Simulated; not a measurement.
# RbS2, r2SCAN: a self-consistent calculation at fixed positions

Program: an electronic-structure code (development build), plane waves with its own PAW datasets. The system is an isolated atom, molecule or cluster in a periodic box.

## Input

Lengths are in Å, energies in eV and positions fractional. Keys for the starting density, mixing and convergence are left out.

```yaml
crystal:
  lattice:
    - [12.262098, 0.0, 0.0]
    - [0.0, 12.262098, 0.0]
    - [0.0, 0.0, 12.262098]
  atoms:
    - { symbol: Rb, position: [0.5, 0.5, 0.5] }
    - { symbol: S, position: [0.705656497, 0.5, 0.642670189] }
    - { symbol: S, position: [0.294343503, 0.5, 0.642670189] }
kpoints:
  mp_grid: { grid: [1, 1, 1], shift: [0.0, 0.0, 0.0] }
magnetization:
  spin_polarized: true
scf:
  occupations: { method: fermi_dirac }
hamiltonian:
  pseudopotentials: { kind: paw }
  xc: r2scan
basis:
  ecutwfc: 500
```

## Result

- Free energy: -5086.6800 eV per cell, -1695.5600 eV per atom (its zero depends on the PAW datasets)
- Energy extrapolated to zero smearing: -5086.6018 eV per cell
- Valence electrons: 21
- k-points at the start of the run: 1 (the crystal's symmetry wasn't imposed)
- Spin: collinear
- Total spin moment of the cell: about 0.0 μB

Electrons near each atom are the smooth valence density's integral over a sphere (radii in Å: Rb 1.40, S 1.32). The spheres may overlap, only waves up to 11 Å⁻¹ are summed, and the values aren't ionic charges. The spin moments are the program's own, from other spheres that don't overlap.

| Atom | Electrons | Spin moment, μB |
|---|---|---|
| Rb 1 | 7.47 | 0.00 |
| S 2 | 4.89 | -1.18 |
| S 3 | 4.89 | 1.18 |

Long-wave Fourier components of the smooth valence density, as its integral over the cell times exp(-iG·r), in electrons:

| h k l | d, Å | Re | Im |
|---|---|---|---|
| 0 0 1 | 12.262 | -15.5 | 9.41 |
| 0 1 0 | 12.262 | -19.9 | 0.00 |
| 1 0 0 | 12.262 | -11.2 | 0.00 |
| 0 1 1 | 8.671 | 14.7 | -8.87 |
| 0 1 -1 | 8.671 | 14.7 | 8.87 |
| 1 0 1 | 8.671 | 9.65 | -2.42 |
| 1 0 -1 | 8.671 | 9.65 | 2.42 |
| 1 1 0 | 8.671 | 10.7 | 0.00 |
| 1 -1 0 | 8.671 | 10.7 | 0.00 |
| 1 1 1 | 7.080 | -9.23 | 2.28 |
| 1 1 -1 | 7.080 | -9.23 | -2.28 |
| 1 -1 1 | 7.080 | -9.23 | 2.28 |
| 1 -1 -1 | 7.080 | -9.23 | -2.28 |
| 0 0 2 | 6.131 | 4.82 | -9.98 |

This state isn't known to be the ground state.
